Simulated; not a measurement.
# Se2K2Ti2, a composed functional: a self-consistent calculation at fixed positions

Program: an electronic-structure code (development build), plane waves with its own PAW datasets. The cell is a known structure type with other elements put in, at an estimated volume. It was generated, and needn't be a real material.

## Input

Lengths are in Å, energies in eV and positions fractional. Keys for the starting density, mixing and convergence are left out.

```yaml
crystal:
  lattice:
    - [4.256759, 0.0, 0.0]
    - [-2.128379, 3.686465, 0.0]
    - [0.0, 0.0, 9.715186]
  atoms:
    - { symbol: Se, position: [0.3333, 0.6667, 0.25] }
    - { symbol: Se, position: [0.6666, 0.3333, 0.75] }
    - { symbol: K, position: [0.0, 0.0, 0.0] }
    - { symbol: K, position: [0.0, 0.0, 0.5] }
    - { symbol: Ti, position: [0.3333, 0.6667, 0.75], spin: 1.0 }
    - { symbol: Ti, position: [0.6666, 0.3333, 0.25], spin: -1.0 }
kpoints:
  mp_grid: { grid: [5, 5, 2], shift: [0, 0, 0] }
magnetization:
  spin_polarized: true
scf:
  occupations: { method: fermi_dirac, width: 0.0119 }
hamiltonian:
  pseudopotentials: { kind: paw }
  xc:
    exchange: hjs_pbesol
    correlation: pbesol
    exx: { coeff: 0.292, omega: 0.228 }
basis:
  ecutwfc: 420
```

## Result

- Free energy: -18896.9118 eV per cell, -3149.4853 eV per atom (its zero depends on the PAW datasets)
- Energy extrapolated to zero smearing: -18896.9116 eV per cell
- Valence electrons: 74
- k-points at the start of the run: 26
- Spin: collinear
- Total spin moment of the cell: about 0.4 μB

Electrons near each atom are the smooth valence density's integral over a sphere (radii in Å: Se 1.40, K 1.40, Ti 1.40). The spheres may overlap, only waves up to 11 Å⁻¹ are summed, and the values aren't ionic charges. The spin moments are the program's own, from other spheres that don't overlap.

| Atom | Electrons | Spin moment, μB |
|---|---|---|
| Se 1 | 15.33 | 0.06 |
| Se 2 | 15.32 | -0.07 |
| K 3 | 7.87 | 0.04 |
| K 4 | 7.86 | 0.04 |
| Ti 5 | 11.06 | 1.68 |
| Ti 6 | 11.03 | -1.65 |

Long-wave Fourier components of the smooth valence density, as its integral over the cell times exp(-iG·r), in electrons:

| h k l | d, Å | Re | Im |
|---|---|---|---|
| 0 0 1 | 9.715 | 0.00 | 0.07 |
| 0 0 2 | 4.858 | -32.9 | 0.01 |
| 0 1 0 | 3.687 | -9.00 | 0.12 |
| 1 0 0 | 3.687 | -9.00 | -0.12 |
| 1 -1 0 | 3.687 | -8.95 | 0.00 |
| 0 1 1 | 3.447 | 6.54 | -0.04 |
| 0 1 -1 | 3.447 | -6.56 | 0.02 |
| 1 0 1 | 3.447 | -6.55 | -0.03 |
| 1 0 -1 | 3.447 | 6.57 | 0.01 |
| 1 -1 1 | 3.447 | 6.48 | -0.04 |
| 1 -1 -1 | 3.447 | -6.46 | 0.06 |
| 0 0 3 | 3.238 | -0.01 | 0.15 |
| 0 1 2 | 2.937 | 27.9 | -0.04 |
| 0 1 -2 | 2.937 | 27.9 | 0.01 |

This state isn't known to be the ground state.
